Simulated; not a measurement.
# Cu4Nd2, a composed functional: a self-consistent calculation at fixed positions

Program: an electronic-structure code (development build), plane waves with its own PAW datasets. The cell matches entry 1527433 of the Crystallography Open Database, at 1.012 times its volume per atom.

## Input

Lengths are in Å, energies in eV and positions fractional. Keys for the starting density, mixing and convergence are left out.

```yaml
crystal:
  lattice:
    - [-2.20119937, 3.53081556, 3.72501393]
    - [2.20119937, -3.53081556, 3.72501393]
    - [2.20119937, 3.53081556, -3.72501393]
  atoms:
    - { symbol: Cu, position: [0.2165, 0.1659, 0.0506] }
    - { symbol: Cu, position: [0.6153, 0.1659, 0.4494] }
    - { symbol: Cu, position: [0.7835, 0.8341, 0.9494] }
    - { symbol: Cu, position: [0.3847, 0.8341, 0.5506] }
    - { symbol: Nd, position: [0.7883, 0.5383, 0.25] }
    - { symbol: Nd, position: [0.2117, 0.4617, 0.75] }
kpoints:
  mp_grid: { grid: [4, 5, 5], shift: [0.0, 0.0, 0.0] }
magnetization:
  spin_polarized: false
scf:
  occupations: { method: fermi_dirac }
  lower_state_search: "off"
hamiltonian:
  pseudopotentials: { kind: paw }
  xc: { exchange: { rpbe: 0.69, slater: 0.31 }, correlation: pbe }
basis:
  ecutwfc: 420
```

## Result

- Free energy: -40904.7997 eV per cell, -6817.4666 eV per atom (its zero depends on the PAW datasets)
- Energy extrapolated to zero smearing: -40904.1817 eV per cell
- Valence electrons: 104
- k-points at the start of the run: 51
- Spin: not polarised

Electrons near each atom are the smooth valence density's integral over a sphere (radii in Å: Cu 1.40, Nd 1.40). The spheres may overlap, only waves up to 11 Å⁻¹ are summed, and the values aren't ionic charges.

| Atom | Electrons |
|---|---|
| Cu 1 | 18.54 |
| Cu 2 | 18.54 |
| Cu 3 | 18.54 |
| Cu 4 | 18.54 |
| Nd 5 | 11.60 |
| Nd 6 | 11.60 |

Long-wave Fourier components of the smooth valence density, as its integral over the cell times exp(-iG·r), in electrons:

| h k l | d, Å | Re | Im |
|---|---|---|---|
| 0 1 -1 | 5.125 | 13.6 | 0.00 |
| 1 0 0 | 5.125 | -13.6 | 0.00 |
| 0 1 0 | 3.790 | 15.9 | 0.00 |
| 1 0 -1 | 3.790 | 15.9 | 0.00 |
| 1 1 -1 | 3.725 | -16.5 | 0.00 |
| 1 -1 1 | 3.531 | 34.5 | 0.00 |
| 0 2 -1 | 2.638 | 19.8 | 0.00 |
| 1 1 0 | 2.638 | -19.8 | 0.00 |
| 1 1 -2 | 2.638 | 19.8 | 0.00 |
| 2 0 -1 | 2.638 | -19.8 | 0.00 |
| 0 1 -2 | 2.583 | 32.1 | 0.00 |
| 1 0 1 | 2.583 | 32.1 | 0.00 |
| 1 -2 1 | 2.583 | 32.1 | 0.00 |
| 2 -1 0 | 2.583 | 32.1 | 0.00 |

This state isn't known to be the ground state.
